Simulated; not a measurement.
# Mn2N2, LDA +U: a self-consistent calculation at fixed positions

Program: an electronic-structure code (development build), plane waves with its own PAW datasets. The cell is a known structure type with other elements put in, at an estimated volume. It was generated, and needn't be a real material.

## Input

Lengths are in Å, energies in eV and positions fractional. Keys for the starting density, mixing and convergence are left out.

```yaml
crystal:
  lattice:
    - [4.24907652, 2.12453826, 2.12453826]
    - [2.12453826, 4.24907652, 2.12453826]
    - [2.12453826, 2.12453826, 4.24907652]
  atoms:
    - { symbol: Mn, position: [0.0, 0.0, 0.0], spin: 4.0 }
    - { symbol: Mn, position: [0.5, 0.5, 0.5], spin: 4.0 }
    - { symbol: "N", position: [0.25, 0.25, 0.25] }
    - { symbol: "N", position: [0.75, 0.75, 0.75] }
kpoints:
  mp_grid: { grid: [7, 7, 7], shift: [0.5, 0.5, 0.5] }
magnetization:
  spin_polarized: true
scf:
  occupations: { method: fermi_dirac }
hamiltonian:
  pseudopotentials: { kind: paw }
  xc: lda
  hubbard:
    projectors: all-electron-ortho-atomic
    sites: [{ species: Mn, l: d, u_eff: 2.19 }]
basis:
  ecutwfc: 420
```

## Result

- Free energy: -8428.1235 eV per cell, -2107.0309 eV per atom (its zero depends on the PAW datasets)
- Energy extrapolated to zero smearing: -8428.0959 eV per cell
- Valence electrons: 40
- k-points at the start of the run: 44
- Spin: collinear
- Total spin moment of the cell: about 7.6 μB

Electrons near each atom are the smooth valence density's integral over a sphere (radii in Å: Mn 1.40, N 1.02). The spheres may overlap, only waves up to 11 Å⁻¹ are summed, and the values aren't ionic charges. The spin moments are the program's own, from other spheres that don't overlap.

| Atom | Electrons | Spin moment, μB |
|---|---|---|
| Mn 1 | 14.76 | 3.44 |
| Mn 2 | 14.76 | 3.44 |
| N 3 | 4.88 | -0.03 |
| N 4 | 4.88 | -0.03 |

Long-wave Fourier components of the smooth valence density, as its integral over the cell times exp(-iG·r), in electrons:

| h k l | d, Å | Re | Im |
|---|---|---|---|
| 1 0 1 | 2.453 | 12.4 | 0.00 |
| 1 1 0 | 2.453 | 12.4 | 0.00 |
| 0 1 1 | 2.453 | 12.4 | 0.00 |
| 2 2 2 | 2.453 | 12.4 | 0.00 |
| 1 2 1 | 2.124 | 20.4 | 0.00 |
| 1 1 2 | 2.124 | 20.4 | 0.00 |
| 2 1 1 | 2.124 | 20.4 | 0.00 |
| 0 1 -1 | 1.502 | 12.5 | 0.00 |
| 2 3 3 | 1.502 | 12.5 | 0.00 |
| 3 2 3 | 1.502 | 12.5 | 0.00 |
| 3 3 2 | 1.502 | 12.5 | 0.00 |
| 1 0 -1 | 1.502 | 12.5 | 0.00 |
| 1 -1 0 | 1.502 | 12.5 | 0.00 |
| 0 0 2 | 1.281 | 6.72 | 0.00 |

This state isn't known to be the ground state.
